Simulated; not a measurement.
# Ge3Gd, PBE: a self-consistent calculation at fixed positions

Program: an electronic-structure code (development build), plane waves with its own PAW datasets. The cell is a known structure type with other elements put in, then strained and with its atoms displaced. It was generated, and needn't be a real material.

## Input

Lengths are in Å, energies in eV and positions fractional. Keys for the starting density, mixing and convergence are left out.

```yaml
crystal:
  lattice:
    - [4.286643, -0.046276, 0.022656]
    - [-0.046276, 4.313012, 0.032612]
    - [0.022656, 0.032612, 4.392687]
  atoms:
    - { symbol: Ge, position: [0.006821, 0.524035, 0.491498] }
    - { symbol: Ge, position: [0.501576, 0.014917, 0.490843] }
    - { symbol: Ge, position: [0.500933, 0.487497, 0.006298] }
    - { symbol: Gd, position: [0.991218, 0.985925, 0.001132] }
kpoints:
  mp_grid: { grid: [4, 4, 4], shift: [0.0, 0.0, 0.0] }
magnetization:
  spin_polarized: false
scf:
  occupations: { method: fermi_dirac }
  lower_state_search: "off"
hamiltonian:
  pseudopotentials: { kind: paw }
  xc: pbe
basis:
  ecutwfc: 420
```

## Result

- Free energy: -22212.2150 eV per cell, -5553.0537 eV per atom (its zero depends on the PAW datasets)
- Energy extrapolated to zero smearing: -22211.8550 eV per cell
- Valence electrons: 60
- k-points at the start of the run: 36
- Spin: not polarised

Electrons near each atom are the smooth valence density's integral over a sphere (radii in Å: Ge 1.40, Gd 1.40). The spheres may overlap, only waves up to 11 Å⁻¹ are summed, and the values aren't ionic charges.

| Atom | Electrons |
|---|---|
| Ge 1 | 12.80 |
| Ge 2 | 12.79 |
| Ge 3 | 12.81 |
| Gd 4 | 15.99 |

Long-wave Fourier components of the smooth valence density, as its integral over the cell times exp(-iG·r), in electrons:

| h k l | d, Å | Re | Im |
|---|---|---|---|
| 0 0 1 | 4.392 | 2.16 | -1.83 |
| 0 1 0 | 4.312 | 2.13 | 0.96 |
| 1 0 0 | 4.286 | 2.02 | 0.44 |
| 0 1 1 | 3.100 | 0.89 | -0.11 |
| 1 0 1 | 3.084 | 0.92 | 1.32 |
| 1 -1 0 | 3.073 | 0.97 | -3.07 |
| 0 1 -1 | 3.054 | 0.81 | -0.62 |
| 1 0 -1 | 3.051 | 0.89 | 0.63 |
| 1 1 0 | 3.007 | 0.92 | 5.08 |
| 1 -1 -1 | 2.522 | 34.8 | 0.08 |
| 1 -1 1 | 2.514 | 34.4 | 1.17 |
| 1 1 1 | 2.502 | 34.4 | -0.12 |
| 1 1 -1 | 2.461 | 33.5 | -1.19 |
| 0 0 2 | 2.196 | 30.9 | 0.99 |

This state isn't known to be the ground state.
